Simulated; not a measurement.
# O6CoMoSr2, LDA +U: a self-consistent calculation at fixed positions

Program: an electronic-structure code (development build), plane waves with its own PAW datasets. The cell is a known structure type with other elements put in, at an estimated volume. It was generated, and needn't be a real material.

## Input

Lengths are in Å, energies in eV and positions fractional. Keys for the starting density, mixing and convergence are left out.

```yaml
crystal:
  lattice:
    - [0.0, 5.639737, 0.0]
    - [5.639737, 0.0, 0.0]
    - [2.819869, 2.819869, -4.012035]
  atoms:
    - { symbol: O, position: [0.2426, 0.2426, 0.5148] }
    - { symbol: O, position: [0.7574, 0.7574, 0.4852] }
    - { symbol: Co, position: [0.5, 0.5, 0.0] }
    - { symbol: Mo, position: [0.0, 0.0, 0.0] }
    - { symbol: Sr, position: [0.75, 0.25, 0.5] }
    - { symbol: Sr, position: [0.25, 0.75, 0.5] }
    - { symbol: O, position: [0.2187, 0.2689, 0.0] }
    - { symbol: O, position: [0.2689, 0.7813, 0.0] }
    - { symbol: O, position: [0.7813, 0.7311, 0.0] }
    - { symbol: O, position: [0.7311, 0.2187, 0.0] }
kpoints:
  mp_grid: { grid: [4, 4, 5], shift: [0.0, 0.0, 0.0] }
magnetization:
  spin_polarized: true
scf:
  occupations: { method: fermi_dirac }
hamiltonian:
  pseudopotentials: { kind: paw }
  xc: lda
  hubbard:
    projectors: all-electron-ortho-atomic
    sites:
      - { species: Co, l: d, u_eff: 1.85 }
      - { species: Mo, l: d, u_eff: 1.57 }
    double_counting: amf
basis:
  ecutwfc: 420
```

## Result

- Free energy: -20133.9155 eV per cell, -2013.3915 eV per atom (its zero depends on the PAW datasets)
- Energy extrapolated to zero smearing: -20133.8818 eV per cell
- Valence electrons: 87
- k-points at the start of the run: 42
- Spin: collinear
- Total spin moment of the cell: about 1.0 μB

Electrons near each atom are the smooth valence density's integral over a sphere (radii in Å: O 0.95, Co 1.39, Mo 1.40, Sr 1.40). The spheres may overlap, only waves up to 11 Å⁻¹ are summed, and the values aren't ionic charges. The spin moments are the program's own, from other spheres that don't overlap.

| Atom | Electrons | Spin moment, μB |
|---|---|---|
| O 1 | 5.66 | 0.00 |
| O 2 | 5.66 | 0.00 |
| Co 3 | 16.77 | 0.92 |
| Mo 4 | 13.48 | 0.04 |
| Sr 5 | 8.00 | 0.00 |
| Sr 6 | 8.00 | 0.00 |
| O 7 | 5.66 | 0.00 |
| O 8 | 5.66 | -0.01 |
| O 9 | 5.66 | 0.00 |
| O 10 | 5.66 | -0.01 |

Long-wave Fourier components of the smooth valence density, as its integral over the cell times exp(-iG·r), in electrons:

| h k l | d, Å | Re | Im |
|---|---|---|---|
| 0 1 1 | 4.614 | -2.96 | 0.00 |
| 1 0 1 | 4.614 | -2.96 | 0.00 |
| 0 1 0 | 4.614 | -2.96 | 0.00 |
| 1 0 0 | 4.614 | -2.96 | 0.00 |
| 0 0 1 | 4.012 | 21.6 | 0.00 |
| 1 1 1 | 3.988 | 21.0 | 0.00 |
| 1 -1 0 | 3.988 | 21.0 | 0.00 |
| 1 1 2 | 2.828 | 18.7 | 0.00 |
| 1 1 0 | 2.828 | 18.7 | 0.00 |
| 1 -1 1 | 2.828 | 18.7 | 0.00 |
| 1 -1 -1 | 2.828 | 18.7 | 0.00 |
| 0 2 1 | 2.820 | 20.0 | 0.00 |
| 2 0 1 | 2.820 | 20.0 | 0.00 |
| 0 1 2 | 2.417 | -5.70 | 0.00 |

This state isn't known to be the ground state.
